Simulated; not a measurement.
# Hf8Fe, r2SCAN: a self-consistent calculation at fixed positions

Program: an electronic-structure code (development build), plane waves with its own PAW datasets. The cell is a known structure type with other elements put in, then strained and with its atoms displaced. It was generated, and needn't be a real material.

## Input

Lengths are in Å, energies in eV and positions fractional. Keys for the starting density, mixing and convergence are left out.

```yaml
crystal:
  lattice:
    - [8.25297, 0.06524, -0.053443]
    - [-4.069985, 7.319886, 0.001595]
    - [-0.022673, -0.012309, 3.581117]
  atoms:
    - { symbol: Hf, position: [0.266933, 0.018035, 0.481548] }
    - { symbol: Hf, position: [0.763789, 0.757834, 0.492558] }
    - { symbol: Hf, position: [0.985101, 0.2316, 0.474608] }
    - { symbol: Hf, position: [0.312405, 0.659738, 0.481295] }
    - { symbol: Hf, position: [0.676001, 0.304411, 0.489189] }
    - { symbol: Fe, position: [0.997738, 0.994447, 0.00106] }
    - { symbol: Hf, position: [0.584288, 0.96189, 0.972635] }
    - { symbol: Hf, position: [0.408882, 0.413116, 0.985682] }
    - { symbol: Hf, position: [0.002754, 0.625093, 0.005447] }
kpoints:
  mp_grid: { grid: [3, 3, 5], shift: [0.0, 0.0, 0.5] }
magnetization:
  spin_polarized: false
scf:
  occupations: { method: fermi_dirac }
  lower_state_search: "off"
hamiltonian:
  pseudopotentials: { kind: paw }
  xc: r2scan
basis:
  ecutwfc: 500
```

## Result

- Free energy: -130347.8040 eV per cell, -14483.0893 eV per atom (its zero depends on the PAW datasets)
- Energy extrapolated to zero smearing: -130347.5984 eV per cell
- Valence electrons: 224
- k-points at the start of the run: 23
- Spin: not polarised

Electrons near each atom are the smooth valence density's integral over a sphere (radii in Å: Hf 1.40, Fe 1.40). The spheres may overlap, only waves up to 11 Å⁻¹ are summed, and the values aren't ionic charges.

| Atom | Electrons |
|---|---|
| Hf 1 | 23.77 |
| Hf 2 | 23.81 |
| Hf 3 | 23.80 |
| Hf 4 | 23.98 |
| Hf 5 | 23.89 |
| Fe 6 | 15.79 |
| Hf 7 | 23.82 |
| Hf 8 | 23.70 |
| Hf 9 | 23.79 |

Long-wave Fourier components of the smooth valence density, as its integral over the cell times exp(-iG·r), in electrons:

| h k l | d, Å | Re | Im |
|---|---|---|---|
| 0 1 0 | 7.352 | 7.78 | 5.81 |
| 1 0 0 | 7.244 | 1.67 | 0.49 |
| 1 -1 0 | 7.149 | -1.14 | 1.77 |
| 1 1 0 | 4.243 | 8.52 | 8.70 |
| 1 -2 0 | 4.186 | 6.53 | 1.82 |
| 2 -1 0 | 4.126 | 7.24 | -4.21 |
| 0 2 0 | 3.676 | -3.80 | -4.63 |
| 2 0 0 | 3.622 | 5.20 | 9.67 |
| 0 0 1 | 3.581 | -25.8 | -5.51 |
| 2 -2 0 | 3.574 | 6.37 | 0.74 |
| 1 0 -1 | 3.229 | -0.34 | 3.91 |
| 0 1 -1 | 3.228 | -2.88 | 10.6 |
| 1 -1 -1 | 3.212 | 9.46 | -1.73 |
| 0 1 1 | 3.211 | -4.99 | 12.7 |

This state isn't known to be the ground state.
